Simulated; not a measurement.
# AlBrO4, a composed functional: a self-consistent calculation at fixed positions

Program: an electronic-structure code (development build), plane waves with its own PAW datasets. The cell is a known structure type with other elements put in, at an estimated volume. It was generated, and needn't be a real material.

## Input

Lengths are in Å, energies in eV and positions fractional. Keys for the starting density, mixing and convergence are left out.

```yaml
crystal:
  lattice:
    - [-2.60358, 2.60358, 3.543017]
    - [2.60358, -2.60358, 3.543017]
    - [2.60358, 2.60358, -3.543017]
  atoms:
    - { symbol: Al, position: [0.0, 0.0, 0.0] }
    - { symbol: Br, position: [0.25, 0.75, 0.5] }
    - { symbol: O, position: [0.368, 0.3899, 0.4979] }
    - { symbol: O, position: [0.6101, 0.108, 0.9781] }
    - { symbol: O, position: [0.892, 0.8701, 0.5021] }
    - { symbol: O, position: [0.1299, 0.632, 0.0219] }
kpoints:
  mp_grid: { grid: [3, 3, 3], shift: [0, 0, 0] }
magnetization:
  spin_polarized: false
scf:
  occupations: { method: fermi_dirac, width: 0.0153 }
hamiltonian:
  pseudopotentials: { kind: paw }
  xc: { preset: r2scan0, exx: 0.163 }
basis:
  ecutwfc: 500
```

## Result

The hybrid ran on the mesh above. Its free energy and density were then corrected to a 4×4×5 mesh, by adding the change that an r2SCAN run showed between the two meshes.

- Free energy: -5595.8064 eV per cell, -932.6344 eV per atom (its zero depends on the PAW datasets)
- Valence electrons: 34
- k-points at the start of the run: 6
- Spin: not polarised

Electrons near each atom are the smooth valence density's integral over a sphere (radii in Å: Al 1.40, Br 1.40, O 0.95). The spheres may overlap, only waves up to 11 Å⁻¹ are summed, and the values aren't ionic charges.

| Atom | Electrons |
|---|---|
| Al 1 | 2.06 |
| Br 2 | 6.36 |
| O 3 | 5.54 |
| O 4 | 5.54 |
| O 5 | 5.54 |
| O 6 | 5.54 |

Long-wave Fourier components of the smooth valence density, as its integral over the cell times exp(-iG·r), in electrons:

| h k l | d, Å | Re | Im |
|---|---|---|---|
| 0 1 0 | 4.196 | 0.97 | 4.91 |
| 0 1 -1 | 4.196 | 0.97 | -4.91 |
| 1 0 0 | 4.196 | 0.97 | -4.91 |
| 1 0 -1 | 4.196 | 0.97 | 4.91 |
| 0 0 1 | 3.682 | -2.73 | 0.00 |
| 1 -1 0 | 3.682 | -2.73 | 0.00 |
| 1 1 -1 | 3.543 | -3.76 | 0.00 |
| 1 -1 1 | 2.604 | -13.8 | 0.00 |
| 1 -1 -1 | 2.604 | -13.8 | 0.00 |
| 0 2 -1 | 2.553 | 1.91 | -15.6 |
| 1 1 0 | 2.553 | 1.91 | 15.6 |
| 1 1 -2 | 2.553 | 1.91 | 15.6 |
| 2 0 -1 | 2.553 | 1.91 | -15.6 |
| 0 1 1 | 2.212 | 1.30 | -0.18 |

This state isn't known to be the ground state.
